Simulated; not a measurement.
# Ge2Ti2Se2, a composed functional: a self-consistent calculation at fixed positions

Program: an electronic-structure code (development build), plane waves with its own PAW datasets. The cell is a known structure type with other elements put in, then strained and with its atoms displaced. It was generated, and needn't be a real material.

## Input

Lengths are in Å, energies in eV and positions fractional. Keys for the starting density, mixing and convergence are left out.

```yaml
crystal:
  lattice:
    - [-0.035362, 3.713679, 0.038881]
    - [3.711418, -0.035362, 0.067168]
    - [1.691973, 1.754613, -7.924764]
  atoms:
    - { symbol: Ge, position: [0.492267, 0.036259, 0.005768] }
    - { symbol: Ge, position: [0.032961, 0.569627, 0.986804] }
    - { symbol: Ti, position: [0.113807, 0.16033, 0.722992], spin: 1.0 }
    - { symbol: Ti, position: [0.925736, 0.84342, 0.277453], spin: -1.0 }
    - { symbol: Se, position: [0.285861, 0.296341, 0.371872] }
    - { symbol: Se, position: [0.68797, 0.711243, 0.629886] }
kpoints:
  mp_grid: { grid: [3, 3, 1], shift: [0, 0, 0] }
magnetization:
  spin_polarized: true
scf:
  occupations: { method: fermi_dirac }
hamiltonian:
  pseudopotentials: { kind: paw }
  xc: { exchange: pbe, correlation: pbe, exx: { coeff: 0.098 } }
basis:
  ecutwfc: 420
```

## Result

The hybrid ran on the mesh above. Its free energy and density were then corrected to a 5×5×3 mesh, by adding the change that a PBE run showed between the two meshes.

- Free energy: -24532.4498 eV per cell, -4088.7416 eV per atom (its zero depends on the PAW datasets)
- Valence electrons: 84
- k-points at the start of the run: 5
- Spin: collinear
- Total spin moment of the cell: about 0.2 μB

Electrons near each atom are the smooth valence density's integral over a sphere (radii in Å: Ge 1.40, Ti 1.40, Se 1.40). The spheres may overlap, only waves up to 11 Å⁻¹ are summed, and the values aren't ionic charges. The spin moments are the program's own, from other spheres that don't overlap.

| Atom | Electrons | Spin moment, μB |
|---|---|---|
| Ge 1 | 13.09 | 0.00 |
| Ge 2 | 13.10 | 0.00 |
| Ti 3 | 10.70 | -0.01 |
| Ti 4 | 10.78 | 0.17 |
| Se 5 | 15.18 | -0.01 |
| Se 6 | 15.10 | 0.00 |

Long-wave Fourier components of the smooth valence density, as its integral over the cell times exp(-iG·r), in electrons:

| h k l | d, Å | Re | Im |
|---|---|---|---|
| 0 0 1 | 7.973 | 1.77 | 0.73 |
| 0 0 2 | 3.986 | 4.31 | 1.10 |
| 0 1 0 | 3.642 | 3.31 | 2.20 |
| 1 0 0 | 3.633 | 6.15 | -5.05 |
| 1 0 1 | 3.599 | -5.12 | -3.21 |
| 0 1 1 | 3.584 | -0.13 | 1.16 |
| 0 1 -1 | 3.095 | 7.09 | 2.79 |
| 1 0 -1 | 3.075 | 9.45 | -0.64 |
| 1 0 2 | 3.013 | 7.14 | 3.18 |
| 0 1 2 | 2.991 | 9.77 | -0.82 |
| 0 0 3 | 2.658 | 38.9 | 0.95 |
| 1 -1 0 | 2.650 | 14.4 | -3.81 |
| 1 1 1 | 2.599 | 15.4 | 5.89 |
| 1 -1 1 | 2.523 | -37.2 | -5.39 |

This state isn't known to be the ground state.
